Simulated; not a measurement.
# Se2RuNi2, a composed functional: a self-consistent calculation at fixed positions

Program: an electronic-structure code (development build), plane waves with its own PAW datasets. The cell is a known structure type with other elements put in, then strained and with its atoms displaced. It was generated, and needn't be a real material.

## Input

Lengths are in Å, energies in eV and positions fractional. Keys for the starting density, mixing and convergence are left out.

```yaml
crystal:
  lattice:
    - [0.00164, 3.414937, 0.14611]
    - [3.637458, 0.00164, -0.017471]
    - [1.84911, 1.461065, -5.789741]
  atoms:
    - { symbol: Se, position: [0.351144, 0.348085, 0.275678] }
    - { symbol: Se, position: [0.624132, 0.65366, 0.691832] }
    - { symbol: Ru, position: [0.010584, 0.006018, 0.012391], spin: 2.0 }
    - { symbol: Ni, position: [0.709134, 0.220483, 0.490519], spin: 2.0 }
    - { symbol: Ni, position: [0.242769, 0.762255, 0.498281], spin: 2.0 }
kpoints:
  mp_grid: { grid: [5, 5, 3], shift: [0, 0, 0] }
magnetization:
  spin_polarized: true
scf:
  occupations: { method: fermi_dirac }
hamiltonian:
  pseudopotentials: { kind: paw }
  xc:
    exchange: pbe
    correlation: pbe
    exx: { coeff: 0.191, omega: 0.14 }
basis:
  ecutwfc: 420
```

## Result

- Free energy: -28491.5328 eV per cell, -5698.3066 eV per atom (its zero depends on the PAW datasets)
- Energy extrapolated to zero smearing: -28491.4926 eV per cell
- Valence electrons: 84
- k-points at the start of the run: 38
- Spin: collinear
- Total spin moment of the cell: about 2.6 μB

Electrons near each atom are the smooth valence density's integral over a sphere (radii in Å: Se 1.40, Ru 1.40, Ni 1.38). The spheres may overlap, only waves up to 11 Å⁻¹ are summed, and the values aren't ionic charges. The spin moments are the program's own, from other spheres that don't overlap.

| Atom | Electrons | Spin moment, μB |
|---|---|---|
| Se 1 | 15.95 | 0.04 |
| Se 2 | 16.21 | 0.02 |
| Ru 3 | 14.61 | 2.41 |
| Ni 4 | 19.14 | 0.00 |
| Ni 5 | 19.16 | -0.01 |

Long-wave Fourier components of the smooth valence density, as its integral over the cell times exp(-iG·r), in electrons:

| h k l | d, Å | Re | Im |
|---|---|---|---|
| 0 0 1 | 5.838 | -26.7 | -2.98 |
| 0 1 1 | 3.482 | -8.88 | -3.14 |
| 0 1 0 | 3.463 | 1.08 | -0.12 |
| 1 0 0 | 3.347 | -7.65 | -2.35 |
| 1 0 1 | 3.197 | 1.27 | -3.07 |
| 0 0 2 | 2.919 | 18.1 | -3.34 |
| 1 0 -1 | 2.678 | 28.8 | -0.09 |
| 0 1 2 | 2.671 | 30.9 | 2.48 |
| 0 1 -1 | 2.644 | 24.3 | -1.71 |
| 1 1 1 | 2.488 | 3.36 | -3.88 |
| 1 -1 0 | 2.484 | 2.16 | -1.06 |
| 1 0 2 | 2.462 | 20.9 | 2.33 |
| 1 -1 -1 | 2.345 | 28.2 | 1.88 |
| 1 1 0 | 2.336 | 25.5 | 3.61 |

This state isn't known to be the ground state.
